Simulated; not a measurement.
# YNaS2, r2SCAN: a self-consistent calculation at fixed positions

Program: an electronic-structure code (development build), plane waves with its own PAW datasets. The cell is disordered. It was generated, and needn't be a real material.

## Input

Lengths are in Å, energies in eV and positions fractional. Keys for the starting density, mixing and convergence are left out.

```yaml
crystal:
  lattice:
    - [3.934676, 0.704312, -1.45098]
    - [0.717616, 5.148784, -0.559557]
    - [-0.308565, -0.307183, 4.700202]
  atoms:
    - { symbol: "Y", position: [0.129847, 0.434815, 0.761122] }
    - { symbol: Na, position: [0.141449, 0.935405, 0.258913] }
    - { symbol: S, position: [0.730501, 0.60919, 0.15205] }
    - { symbol: S, position: [0.52221, 0.282892, 0.371194] }
kpoints:
  mp_grid: { grid: [5, 4, 4], shift: [0.0, 0.5, 0.5] }
magnetization:
  spin_polarized: false
scf:
  occupations: { method: gaussian, width: 0.048 }
  lower_state_search: "off"
hamiltonian:
  pseudopotentials: { kind: paw }
  xc: r2scan
basis:
  ecutwfc: 500
```

## Result

- Free energy: -7165.2761 eV per cell, -1791.3190 eV per atom (its zero depends on the PAW datasets)
- Energy extrapolated to zero smearing: -7165.2761 eV per cell
- Valence electrons: 32
- k-points at the start of the run: 40
- Spin: not polarised

Electrons near each atom are the smooth valence density's integral over a sphere (radii in Å: Y 1.40, Na 1.40, S 1.32). The spheres may overlap, only waves up to 11 Å⁻¹ are summed, and the values aren't ionic charges.

| Atom | Electrons |
|---|---|
| Y 1 | 8.77 |
| Na 2 | 8.41 |
| S 3 | 5.43 |
| S 4 | 5.44 |

Long-wave Fourier components of the smooth valence density, as the integral over the cell of the density times exp(-iG·r), in electrons:

| h k l | d, Å | Re | Im |
|---|---|---|---|
| 0 1 0 | 4.935 | -4.59 | -1.64 |
| 0 0 1 | 4.297 | -0.40 | -6.89 |
| 1 0 0 | 3.719 | 4.78 | -6.03 |
| 1 0 -1 | 3.557 | 0.11 | -0.84 |
| 1 1 0 | 3.479 | -0.05 | -0.52 |
| 1 1 -1 | 3.442 | 3.08 | 7.56 |
| 0 1 -1 | 3.329 | -6.24 | 12.4 |
| 0 1 1 | 3.159 | 2.70 | -6.21 |
| 1 -1 0 | 2.635 | 1.79 | -5.21 |
| 1 -1 -1 | 2.534 | 12.8 | 5.46 |
| 0 2 0 | 2.467 | 5.77 | 6.47 |
| 1 2 -1 | 2.412 | 0.56 | 5.15 |
| 1 0 1 | 2.398 | 0.43 | 0.89 |
| 1 2 0 | 2.390 | 12.7 | -0.77 |

This state isn't known to be the ground state.
